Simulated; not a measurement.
# TmCd2Sb2, a composed functional: a self-consistent calculation at fixed positions

Program: an electronic-structure code (development build), plane waves with its own PAW datasets. The cell is a known structure type with other elements put in, at an estimated volume. It was generated, and needn't be a real material.

## Input

Lengths are in Å, energies in eV and positions fractional. Keys for the starting density, mixing and convergence are left out.

```yaml
crystal:
  lattice:
    - [2.303872, 3.990419, 0.0]
    - [-2.303872, 3.990419, 0.0]
    - [0.0, 0.0, 7.653805]
  atoms:
    - { symbol: Tm, position: [0.0, 0.0, 0.0] }
    - { symbol: Cd, position: [0.3333, 0.3334, 0.6308] }
    - { symbol: Cd, position: [0.6667, 0.6666, 0.3692] }
    - { symbol: Sb, position: [0.3333, 0.3334, 0.2508] }
    - { symbol: Sb, position: [0.6667, 0.6666, 0.7492] }
kpoints:
  mp_grid: { grid: [5, 5, 3], shift: [0.0, 0.0, 0.5] }
magnetization:
  spin_polarized: false
scf:
  occupations: { method: fermi_dirac }
  lower_state_search: "off"
hamiltonian:
  pseudopotentials: { kind: paw }
  xc: { exchange: { pbe: 0.9, rpw86: 0.1 }, correlation: pbesol }
basis:
  ecutwfc: 420
```

## Result

- Free energy: -42468.9362 eV per cell, -8493.7872 eV per atom (its zero depends on the PAW datasets)
- Energy extrapolated to zero smearing: -42468.7442 eV per cell
- Valence electrons: 93
- k-points at the start of the run: 24
- Spin: not polarised

Electrons near each atom are the smooth valence density's integral over a sphere (radii in Å: Tm 1.40, Cd 1.40, Sb 1.40). The spheres may overlap, only waves up to 11 Å⁻¹ are summed, and the values aren't ionic charges.

| Atom | Electrons |
|---|---|
| Tm 1 | 20.78 |
| Cd 2 | 18.79 |
| Cd 3 | 18.79 |
| Sb 4 | 13.26 |
| Sb 5 | 13.26 |

Long-wave Fourier components of the smooth valence density, as its integral over the cell times exp(-iG·r), in electrons:

| h k l | d, Å | Re | Im |
|---|---|---|---|
| 0 0 1 | 7.654 | -4.18 | 0.00 |
| 0 1 0 | 3.990 | -8.58 | 0.00 |
| 1 0 0 | 3.990 | -8.55 | 0.00 |
| 1 1 0 | 3.990 | -8.55 | 0.00 |
| 0 0 2 | 3.827 | -5.76 | 0.00 |
| 0 1 1 | 3.538 | 28.6 | 0.00 |
| 0 1 -1 | 3.538 | 26.0 | 0.00 |
| 1 0 1 | 3.538 | 28.6 | 0.00 |
| 1 0 -1 | 3.538 | 26.0 | 0.00 |
| 1 1 1 | 3.538 | 26.0 | 0.00 |
| 1 1 -1 | 3.538 | 28.6 | 0.00 |
| 0 1 2 | 2.762 | 2.53 | 0.00 |
| 0 1 -2 | 2.762 | 46.0 | 0.00 |
| 1 0 2 | 2.762 | 2.51 | 0.00 |

This state isn't known to be the ground state.
